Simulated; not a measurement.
# SrVSi3, a composed functional: a self-consistent calculation at fixed positions

Program: an electronic-structure code (development build), plane waves with its own PAW datasets. The cell is a known structure type with other elements put in, then strained and with its atoms displaced. It was generated, and needn't be a real material.

## Input

Lengths are in Å, energies in eV and positions fractional. Keys for the starting density, mixing and convergence are left out.

```yaml
crystal:
  lattice:
    - [4.270987, -0.023602, 0.012113]
    - [-0.023602, 4.292926, 0.027414]
    - [0.012113, 0.027414, 4.312065]
  atoms:
    - { symbol: Sr, position: [0.490979, 0.51496, 0.516226] }
    - { symbol: V, position: [0.000777, 0.004839, 0.972304] }
    - { symbol: Si, position: [0.476408, 0.984125, 0.982421] }
    - { symbol: Si, position: [0.993192, 0.489897, 0.044377] }
    - { symbol: Si, position: [0.993479, 0.027139, 0.47925] }
kpoints:
  mp_grid: { grid: [3, 3, 3], shift: [0, 0, 0] }
magnetization:
  spin_polarized: false
scf:
  occupations: { method: gaussian, width: 0.0924 }
hamiltonian:
  pseudopotentials: { kind: paw }
  xc:
    exchange: pbe
    correlation: pbe
    exx: { coeff: 0.176, omega: 0.137 }
basis:
  ecutwfc: 420
```

## Result

The hybrid ran on the mesh above. Its free energy and density were then corrected to a 4×4×4 mesh, by adding the change that a PBE run showed between the two meshes.

- Free energy: -8364.8075 eV per cell, -1672.9615 eV per atom (its zero depends on the PAW datasets)
- Valence electrons: 35
- k-points at the start of the run: 14
- Spin: not polarised

Electrons near each atom are the smooth valence density's integral over a sphere (radii in Å: Sr 1.40, V 1.40, Si 1.40). The spheres may overlap, only waves up to 11 Å⁻¹ are summed, and the values aren't ionic charges.

| Atom | Electrons |
|---|---|
| Sr 1 | 8.29 |
| V 2 | 13.83 |
| Si 3 | 3.86 |
| Si 4 | 3.78 |
| Si 5 | 3.80 |

Long-wave Fourier components of the smooth valence density, as its integral over the cell times exp(-iG·r), in electrons:

| h k l | d, Å | Re | Im |
|---|---|---|---|
| 0 0 1 | 4.312 | 5.90 | 1.94 |
| 0 1 0 | 4.293 | 6.08 | 0.01 |
| 1 0 0 | 4.271 | 6.15 | -0.57 |
| 0 1 1 | 3.062 | 12.1 | 0.79 |
| 1 -1 0 | 3.044 | 12.1 | 1.11 |
| 1 0 1 | 3.043 | 12.1 | 0.49 |
| 1 0 -1 | 3.026 | 11.9 | -0.43 |
| 0 1 -1 | 3.023 | 12.1 | -1.77 |
| 1 1 0 | 3.011 | 12.1 | -1.03 |
| 1 -1 -1 | 2.493 | 2.18 | -2.09 |
| 1 1 1 | 2.484 | 2.17 | 1.32 |
| 1 -1 1 | 2.481 | 2.07 | 1.12 |
| 1 1 -1 | 2.454 | 2.13 | -1.85 |
| 0 0 2 | 2.156 | 8.83 | 1.43 |

This state isn't known to be the ground state.
